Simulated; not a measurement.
# I6Cs2Pt, a composed functional: a self-consistent calculation at fixed positions

Program: an electronic-structure code (development build), plane waves with its own PAW datasets. The cell matches entry 7222608 of the Crystallography Open Database, at 1.040 times its volume per atom.

## Input

Lengths are in Å, energies in eV and positions fractional. Keys for the starting density, mixing and convergence are left out.

```yaml
crystal:
  lattice:
    - [0.0, 5.652587, 5.652587]
    - [5.652587, 0.0, 5.652587]
    - [5.652587, 5.652587, 0.0]
  atoms:
    - { symbol: I, position: [0.2392, 0.2392, 0.7608] }
    - { symbol: I, position: [0.7608, 0.7608, 0.2392] }
    - { symbol: I, position: [0.7608, 0.2392, 0.2392] }
    - { symbol: I, position: [0.2392, 0.7608, 0.7608] }
    - { symbol: I, position: [0.2392, 0.7608, 0.2392] }
    - { symbol: I, position: [0.7608, 0.2392, 0.7608] }
    - { symbol: Cs, position: [0.25, 0.25, 0.25] }
    - { symbol: Cs, position: [0.75, 0.75, 0.75] }
    - { symbol: Pt, position: [0.0, 0.0, 0.0] }
kpoints:
  mp_grid: { grid: [3, 3, 3], shift: [0.0, 0.0, 0.0] }
magnetization:
  spin_polarized: false
scf:
  occupations: { method: fermi_dirac }
  lower_state_search: "off"
hamiltonian:
  pseudopotentials: { kind: paw }
  xc: { exchange: r2scan, correlation: pbesol }
basis:
  ecutwfc: 500
```

## Result

- Free energy: -69178.0812 eV per cell, -7686.4535 eV per atom (its zero depends on the PAW datasets)
- Energy extrapolated to zero smearing: -69178.0788 eV per cell
- Valence electrons: 138
- k-points at the start of the run: 4
- Spin: not polarised

Electrons near each atom are the smooth valence density's integral over a sphere (radii in Å: I 1.40, Cs 1.40, Pt 1.40). The spheres may overlap, only waves up to 11 Å⁻¹ are summed, and the values aren't ionic charges.

| Atom | Electrons |
|---|---|
| I 1 | 15.12 |
| I 2 | 15.12 |
| I 3 | 15.12 |
| I 4 | 15.12 |
| I 5 | 15.12 |
| I 6 | 15.12 |
| Cs 7 | 6.70 |
| Cs 8 | 6.70 |
| Pt 9 | 16.89 |

Long-wave Fourier components of the smooth valence density, as its integral over the cell times exp(-iG·r), in electrons:

| h k l | d, Å | Re | Im |
|---|---|---|---|
| 0 0 1 | 6.527 | 22.1 | 0.00 |
| 0 1 0 | 6.527 | 22.1 | 0.00 |
| 1 0 0 | 6.527 | 22.1 | 0.00 |
| 1 1 1 | 6.527 | 22.1 | 0.00 |
| 0 1 1 | 5.653 | 31.7 | 0.00 |
| 1 0 1 | 5.653 | 31.7 | 0.00 |
| 1 1 0 | 5.653 | 31.7 | 0.00 |
| 0 1 -1 | 3.997 | -2.08 | 0.00 |
| 1 0 -1 | 3.997 | -2.08 | 0.00 |
| 1 1 2 | 3.997 | -2.08 | 0.00 |
| 1 2 1 | 3.997 | -2.08 | 0.00 |
| 1 -1 0 | 3.997 | -2.08 | 0.00 |
| 2 1 1 | 3.997 | -2.08 | 0.00 |
| 0 1 2 | 3.409 | 10.5 | 0.00 |

This state isn't known to be the ground state.
